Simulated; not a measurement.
# Be2Li2P2, r2SCAN: a self-consistent calculation at fixed positions

Program: an electronic-structure code (development build), plane waves with its own PAW datasets. The cell is a known structure type with other elements put in, at an estimated volume, with no exact symmetry. It was generated, and needn't be a real material.

## Input

Lengths are in Å, energies in eV and positions fractional. Keys for the starting density, mixing and convergence are left out.

```yaml
crystal:
  lattice:
    - [3.54696263, -0.07004356, 0.01005742]
    - [-0.07004356, 3.50145725, 0.02542466]
    - [0.01677275, 0.0424002, 6.05123504]
  atoms:
    - { symbol: Be, position: [0.962061, 0.005728, 0.008842] }
    - { symbol: Be, position: [0.461444, 0.505616, 0.003244] }
    - { symbol: Li, position: [0.442556, 0.974693, 0.659789] }
    - { symbol: Li, position: [0.935049, 0.592407, 0.378658] }
    - { symbol: P, position: [0.596868, 0.01277, 0.280087] }
    - { symbol: P, position: [0.998066, 0.498353, 0.806438] }
kpoints:
  mp_grid: { grid: [5, 5, 3], shift: [0.5, 0.5, 0.0] }
magnetization:
  spin_polarized: false
scf:
  occupations: { method: fermi_dirac }
  lower_state_search: "off"
hamiltonian:
  pseudopotentials: { kind: paw }
  xc: r2scan
basis:
  ecutwfc: 500
```

## Result

- Free energy: -2117.6400 eV per cell, -352.9400 eV per atom (its zero depends on the PAW datasets)
- Energy extrapolated to zero smearing: -2117.6374 eV per cell
- Valence electrons: 20
- k-points at the start of the run: 38
- Spin: not polarised

Electrons near each atom are the smooth valence density's integral over a sphere (radii in Å: Be 1.31, Li 1.40, P 1.39). The spheres may overlap, only waves up to 11 Å⁻¹ are summed, and the values aren't ionic charges.

| Atom | Electrons |
|---|---|
| Be 1 | 2.33 |
| Be 2 | 2.15 |
| Li 3 | 2.95 |
| Li 4 | 3.27 |
| P 5 | 4.75 |
| P 6 | 4.94 |

Long-wave Fourier components of the smooth valence density, as the integral over the cell of the density times exp(-iG·r), in electrons:

| h k l | d, Å | Re | Im |
|---|---|---|---|
| 0 0 1 | 6.051 | 0.34 | -0.01 |
| 1 0 0 | 3.545 | 0.46 | 1.60 |
| 0 1 0 | 3.499 | 0.30 | 1.24 |
| 1 0 1 | 3.067 | 2.97 | 0.35 |
| 1 0 -1 | 3.050 | -1.53 | -1.07 |
| 0 1 1 | 3.048 | -0.54 | -2.02 |
| 0 0 2 | 3.025 | -2.81 | 2.08 |
| 0 1 -1 | 3.010 | -1.20 | 0.13 |
| 1 -1 0 | 2.541 | -4.12 | -0.93 |
| 1 1 0 | 2.442 | -4.32 | 0.22 |
| 1 -1 -1 | 2.348 | 2.00 | 2.11 |
| 1 -1 1 | 2.338 | 1.50 | 0.30 |
| 1 0 2 | 2.308 | -0.57 | 2.97 |
| 0 1 2 | 2.305 | -1.51 | -3.13 |

This state isn't known to be the ground state.
